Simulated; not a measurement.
# Cs3F6Tl, r2SCAN: a self-consistent calculation at fixed positions

Program: an electronic-structure code (development build), plane waves with its own PAW datasets. The cell is a known structure type with other elements put in, at an estimated volume. It was generated, and needn't be a real material.

## Input

Lengths are in Å, energies in eV and positions fractional. Keys for the starting density, mixing and convergence are left out.

```yaml
crystal:
  lattice:
    - [0.0, 6.587144, 0.0]
    - [6.587144, 0.0, 0.0]
    - [3.293572, 3.293572, -4.756261]
  atoms:
    - { symbol: Cs, position: [0.5, 0.5, 0.0] }
    - { symbol: F, position: [0.21, 0.21, 0.58] }
    - { symbol: F, position: [0.79, 0.79, 0.42] }
    - { symbol: Cs, position: [0.75, 0.25, 0.5] }
    - { symbol: Cs, position: [0.25, 0.75, 0.5] }
    - { symbol: F, position: [0.0, 0.29, 0.0] }
    - { symbol: F, position: [0.29, 0.0, 0.0] }
    - { symbol: F, position: [0.0, 0.71, 0.0] }
    - { symbol: F, position: [0.71, 0.0, 0.0] }
    - { symbol: Tl, position: [0.0, 0.0, 0.0] }
kpoints:
  mp_grid: { grid: [4, 4, 4], shift: [0.0, 0.0, 0.5] }
magnetization:
  spin_polarized: false
scf:
  occupations: { method: fermi_dirac }
  lower_state_search: "off"
hamiltonian:
  pseudopotentials: { kind: paw }
  xc: r2scan
basis:
  ecutwfc: 500
```

## Result

- Free energy: -33379.8484 eV per cell, -3337.9848 eV per atom (its zero depends on the PAW datasets)
- Energy extrapolated to zero smearing: -33379.8484 eV per cell
- Valence electrons: 82
- k-points at the start of the run: 11
- Spin: not polarised

Electrons near each atom are the smooth valence density's integral over a sphere (radii in Å: Cs 1.40, F 0.96, Tl 1.40). The spheres may overlap, only waves up to 11 Å⁻¹ are summed, and the values aren't ionic charges.

| Atom | Electrons |
|---|---|
| Cs 1 | 6.69 |
| F 2 | 6.79 |
| F 3 | 6.79 |
| Cs 4 | 6.72 |
| Cs 5 | 6.72 |
| F 6 | 6.83 |
| F 7 | 6.83 |
| F 8 | 6.83 |
| F 9 | 6.83 |
| Tl 10 | 12.54 |

Long-wave Fourier components of the smooth valence density, as its integral over the cell times exp(-iG·r), in electrons:

| h k l | d, Å | Re | Im |
|---|---|---|---|
| 0 1 0 | 5.415 | 17.4 | 0.00 |
| 0 1 1 | 5.415 | 17.4 | 0.00 |
| 1 0 0 | 5.415 | 17.4 | 0.00 |
| 1 0 1 | 5.415 | 17.4 | 0.00 |
| 0 0 1 | 4.756 | 18.6 | 0.00 |
| 1 1 1 | 4.658 | 10.5 | 0.00 |
| 1 -1 0 | 4.658 | 10.5 | 0.00 |
| 1 1 0 | 3.328 | 2.33 | 0.00 |
| 1 1 2 | 3.328 | 2.33 | 0.00 |
| 1 -1 1 | 3.328 | 2.33 | 0.00 |
| 1 -1 -1 | 3.328 | 2.33 | 0.00 |
| 0 2 1 | 3.294 | 31.5 | 0.00 |
| 2 0 1 | 3.294 | 31.5 | 0.00 |
| 0 1 2 | 2.857 | 4.63 | 0.00 |

This state isn't known to be the ground state.
